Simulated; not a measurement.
# Pt4Sb4Fe4, a composed functional: a self-consistent calculation at fixed positions

Program: an electronic-structure code (development build), plane waves with its own PAW datasets. The cell is strained, with displaced atoms. It was generated, and needn't be a real material.

## Input

Lengths are in Å, energies in eV and positions fractional. Keys for the starting density, mixing and convergence are left out.

```yaml
crystal:
  lattice:
    - [6.224692, 0.137617, 0.042532]
    - [0.137617, 6.396361, -0.155965]
    - [0.042532, -0.155965, 6.132691]
  atoms:
    - { symbol: Pt, position: [0.001484, 0.999887, 0.994176] }
    - { symbol: Pt, position: [0.498718, 0.018308, 0.497558] }
    - { symbol: Pt, position: [0.500825, 0.496693, 0.996734] }
    - { symbol: Pt, position: [0.998721, 0.490025, 0.51522] }
    - { symbol: Sb, position: [0.389353, 0.37654, 0.369347] }
    - { symbol: Sb, position: [0.111089, 0.614859, 0.880327] }
    - { symbol: Sb, position: [0.885878, 0.137261, 0.622645] }
    - { symbol: Sb, position: [0.632788, 0.883238, 0.124754] }
    - { symbol: Fe, position: [0.622482, 0.617528, 0.623273] }
    - { symbol: Fe, position: [0.889504, 0.368137, 0.102839] }
    - { symbol: Fe, position: [0.128365, 0.883233, 0.38212] }
    - { symbol: Fe, position: [0.3792, 0.131215, 0.874999] }
kpoints:
  mp_grid: { grid: [3, 3, 3], shift: [0.0, 0.0, 0.0] }
magnetization:
  spin_polarized: false
scf:
  occupations: { method: fermi_dirac, width: 0.0224 }
  lower_state_search: "off"
hamiltonian:
  pseudopotentials: { kind: paw }
  xc: { exchange: slater, correlation: none }
basis:
  ecutwfc: 420
```

## Result

- Free energy: -90331.6438 eV per cell, -7527.6370 eV per atom (its zero depends on the PAW datasets)
- Energy extrapolated to zero smearing: -90331.6031 eV per cell
- Valence electrons: 196
- k-points at the start of the run: 14
- Spin: not polarised

Electrons near each atom are the smooth valence density's integral over a sphere (radii in Å: Pt 1.40, Sb 1.40, Fe 1.40). The spheres may overlap, only waves up to 11 Å⁻¹ are summed, and the values aren't ionic charges.

| Atom | Electrons |
|---|---|
| Pt 1 | 17.15 |
| Pt 2 | 17.15 |
| Pt 3 | 17.09 |
| Pt 4 | 17.17 |
| Sb 5 | 13.24 |
| Sb 6 | 13.28 |
| Sb 7 | 13.24 |
| Sb 8 | 13.18 |
| Fe 9 | 15.37 |
| Fe 10 | 15.43 |
| Fe 11 | 15.31 |
| Fe 12 | 15.40 |

Long-wave Fourier components of the smooth valence density, as its integral over the cell times exp(-iG·r), in electrons:

| h k l | d, Å | Re | Im |
|---|---|---|---|
| 0 1 0 | 6.386 | -0.91 | -6.72 |
| 1 0 0 | 6.220 | 1.28 | 0.32 |
| 0 0 1 | 6.127 | 1.33 | 3.32 |
| 1 1 0 | 4.557 | -0.33 | -4.33 |
| 0 1 -1 | 4.536 | -2.38 | 0.52 |
| 1 0 1 | 4.399 | 1.21 | 0.18 |
| 1 -1 0 | 4.360 | 0.66 | -5.55 |
| 1 0 -1 | 4.332 | 3.16 | 1.83 |
| 0 1 1 | 4.314 | 0.14 | -7.24 |
| 1 1 -1 | 3.700 | 12.7 | 6.35 |
| 1 -1 1 | 3.631 | 18.0 | 4.10 |
| 1 1 1 | 3.614 | 17.1 | -2.23 |
| 1 -1 -1 | 3.479 | 14.7 | 1.17 |
| 0 2 0 | 3.193 | 46.8 | -0.55 |

This state isn't known to be the ground state.
